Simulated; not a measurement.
# In2Bi2Se4, a composed functional: a self-consistent calculation at fixed positions

Program: an electronic-structure code (development build), plane waves with its own PAW datasets. The cell is disordered. It was generated, and needn't be a real material.

## Input

Lengths are in Å, energies in eV and positions fractional. Keys for the starting density, mixing and convergence are left out.

```yaml
crystal:
  lattice:
    - [6.623353, 1.279431, 0.16508]
    - [0.511978, 6.422329, 0.163237]
    - [1.480846, 0.492016, 5.218774]
  atoms:
    - { symbol: In, position: [0.94455, 0.368958, 0.239356] }
    - { symbol: In, position: [0.707307, 0.594743, 0.818837] }
    - { symbol: Bi, position: [0.49179, 0.808836, 0.362428] }
    - { symbol: Bi, position: [0.971076, 0.839911, 0.334711] }
    - { symbol: Se, position: [0.275889, 0.034806, 0.893402] }
    - { symbol: Se, position: [0.361893, 0.369872, 0.335559] }
    - { symbol: Se, position: [0.139967, 0.663724, 0.799897] }
    - { symbol: Se, position: [0.662868, 0.172386, 0.704194] }
kpoints:
  mp_grid: { grid: [3, 3, 4], shift: [0.5, 0.5, 0.5] }
magnetization:
  spin_polarized: false
scf:
  occupations: { method: fermi_dirac, width: 0.1318 }
  lower_state_search: "off"
hamiltonian:
  pseudopotentials: { kind: paw }
  xc:
    exchange: { pbe: { weight: 1.0, kappa: 0.841, mu: 0.2583 } }
    correlation: pbesol
total_charge: 2
basis:
  ecutwfc: 420
```

## Result

- Free energy: -58241.4767 eV per cell, -7280.1846 eV per atom (its zero depends on the PAW datasets)
- Energy extrapolated to zero smearing: -58241.3242 eV per cell
- Valence electrons: 118
- k-points at the start of the run: 18
- Spin: not polarised

Electrons near each atom are the smooth valence density's integral over a sphere (radii in Å: In 1.40, Bi 1.40, Se 1.40). The spheres may overlap, only waves up to 11 Å⁻¹ are summed, and the values aren't ionic charges.

| Atom | Electrons |
|---|---|
| In 1 | 11.24 |
| In 2 | 11.25 |
| Bi 3 | 12.56 |
| Bi 4 | 12.61 |
| Se 5 | 14.64 |
| Se 6 | 14.59 |
| Se 7 | 14.71 |
| Se 8 | 14.65 |

Long-wave Fourier components of the smooth valence density, as its integral over the cell times exp(-iG·r), in electrons:

| h k l | d, Å | Re | Im |
|---|---|---|---|
| 1 0 0 | 6.234 | -2.66 | -7.89 |
| 0 1 0 | 6.199 | -2.04 | 6.20 |
| 0 0 1 | 5.174 | -4.28 | 3.31 |
| 1 1 0 | 5.041 | -1.75 | 6.09 |
| 1 0 1 | 4.689 | 2.68 | -13.1 |
| 1 1 1 | 4.247 | -8.52 | -9.49 |
| 0 1 1 | 4.092 | -1.16 | 6.92 |
| 1 -1 0 | 3.948 | -10.1 | -14.5 |
| 0 1 -1 | 3.863 | 4.59 | -6.00 |
| 1 0 -1 | 3.521 | 12.5 | -3.07 |
| 1 -1 1 | 3.380 | 14.8 | -34.5 |
| 1 1 -1 | 3.195 | -1.09 | -23.5 |
| 2 1 1 | 3.121 | -11.7 | -11.1 |
| 2 0 0 | 3.117 | -4.58 | -1.53 |

This state isn't known to be the ground state.
